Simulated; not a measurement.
# Zr7O16, r2SCAN: a self-consistent calculation at fixed positions

Program: an electronic-structure code (development build), plane waves with its own PAW datasets. The cell is a crystal's, with a point defect. It was generated, and needn't be a real material.

## Input

Lengths are in Å, energies in eV and positions fractional. Keys for the starting density, mixing and convergence are left out.

```yaml
crystal:
  lattice:
    - [0.0, 5.06400373, 5.06400373]
    - [5.06400373, 0.0, 5.06400373]
    - [5.06400373, 5.06400373, 0.0]
  atoms:
    - { symbol: Zr, position: [0.0, 0.0, 0.5] }
    - { symbol: Zr, position: [0.0, 0.5, 0.0] }
    - { symbol: Zr, position: [0.0, 0.5, 0.5] }
    - { symbol: Zr, position: [0.5, 0.0, 0.0] }
    - { symbol: Zr, position: [0.5, 0.0, 0.5] }
    - { symbol: Zr, position: [0.5, 0.5, 0.0] }
    - { symbol: Zr, position: [0.5, 0.5, 0.5] }
    - { symbol: O, position: [0.125, 0.125, 0.125], spin: 0.375 }
    - { symbol: O, position: [0.125, 0.125, 0.625], spin: 0.375 }
    - { symbol: O, position: [0.125, 0.625, 0.125], spin: 0.375 }
    - { symbol: O, position: [0.125, 0.625, 0.625] }
    - { symbol: O, position: [0.625, 0.125, 0.125], spin: 0.375 }
    - { symbol: O, position: [0.625, 0.125, 0.625] }
    - { symbol: O, position: [0.625, 0.625, 0.125] }
    - { symbol: O, position: [0.625, 0.625, 0.625] }
    - { symbol: O, position: [0.375, 0.375, 0.375] }
    - { symbol: O, position: [0.375, 0.375, 0.875] }
    - { symbol: O, position: [0.375, 0.875, 0.375] }
    - { symbol: O, position: [0.375, 0.875, 0.875], spin: 0.375 }
    - { symbol: O, position: [0.875, 0.375, 0.375] }
    - { symbol: O, position: [0.875, 0.375, 0.875], spin: 0.375 }
    - { symbol: O, position: [0.875, 0.875, 0.375], spin: 0.375 }
    - { symbol: O, position: [0.875, 0.875, 0.875], spin: 0.375 }
kpoints:
  mp_grid: { grid: [3, 3, 3], shift: [0.0, 0.0, 0.0] }
magnetization:
  spin_polarized: true
scf:
  occupations: { method: fermi_dirac, width: 0.0774 }
hamiltonian:
  pseudopotentials: { kind: paw }
  xc: r2scan
basis:
  ecutwfc: 500
total_charge: -1
```

## Result

- Free energy: -38481.0964 eV per cell, -1673.0911 eV per atom (its zero depends on the PAW datasets)
- Energy extrapolated to zero smearing: -38481.0390 eV per cell
- Valence electrons: 181
- k-points at the start of the run: 4
- Spin: collinear
- Total spin moment of the cell: about 2.9 μB

Electrons near each atom are the smooth valence density's integral over a sphere (radii in Å: Zr 1.40, O 0.95). The spheres may overlap, only waves up to 11 Å⁻¹ are summed, and the values aren't ionic charges. The spin moments are the program's own, from other spheres that don't overlap.

| Atom | Electrons | Spin moment, μB |
|---|---|---|
| Zr 1 | 10.20 | -0.02 |
| Zr 2 | 10.20 | -0.02 |
| Zr 3 | 10.20 | -0.02 |
| Zr 4 | 10.20 | -0.02 |
| Zr 5 | 10.20 | -0.02 |
| Zr 6 | 10.20 | -0.02 |
| Zr 7 | 10.20 | 0.00 |
| O 8 | 5.69 | 0.35 |
| O 9 | 5.69 | 0.35 |
| O 10 | 5.69 | 0.35 |
| O 11 | 5.86 | 0.04 |
| O 12 | 5.69 | 0.35 |
| O 13 | 5.86 | 0.04 |
| O 14 | 5.86 | 0.04 |
| O 15 | 5.86 | 0.04 |
| O 16 | 5.86 | 0.04 |
| O 17 | 5.86 | 0.04 |
| O 18 | 5.86 | 0.04 |
| O 19 | 5.69 | 0.35 |
| O 20 | 5.86 | 0.04 |
| O 21 | 5.69 | 0.35 |
| O 22 | 5.69 | 0.35 |
| O 23 | 5.69 | 0.35 |

Long-wave Fourier components of the smooth valence density, as its integral over the cell times exp(-iG·r), in electrons:

| h k l | d, Å | Re | Im |
|---|---|---|---|
| 0 0 1 | 5.847 | -9.33 | 0.00 |
| 0 1 0 | 5.847 | -9.33 | 0.00 |
| 1 0 0 | 5.847 | -9.33 | 0.00 |
| 1 1 1 | 5.847 | -9.33 | 0.00 |
| 0 1 1 | 5.064 | -8.71 | 0.00 |
| 1 0 1 | 5.064 | -8.71 | 0.00 |
| 1 1 0 | 5.064 | -8.71 | 0.00 |
| 0 1 -1 | 3.581 | -6.89 | 0.00 |
| 1 0 -1 | 3.581 | -6.89 | 0.00 |
| 1 1 2 | 3.581 | -6.89 | 0.00 |
| 1 2 1 | 3.581 | -6.89 | 0.00 |
| 1 -1 0 | 3.581 | -6.89 | 0.00 |
| 2 1 1 | 3.581 | -6.89 | 0.00 |
| 0 1 2 | 3.054 | -5.79 | 0.00 |

This state isn't known to be the ground state.
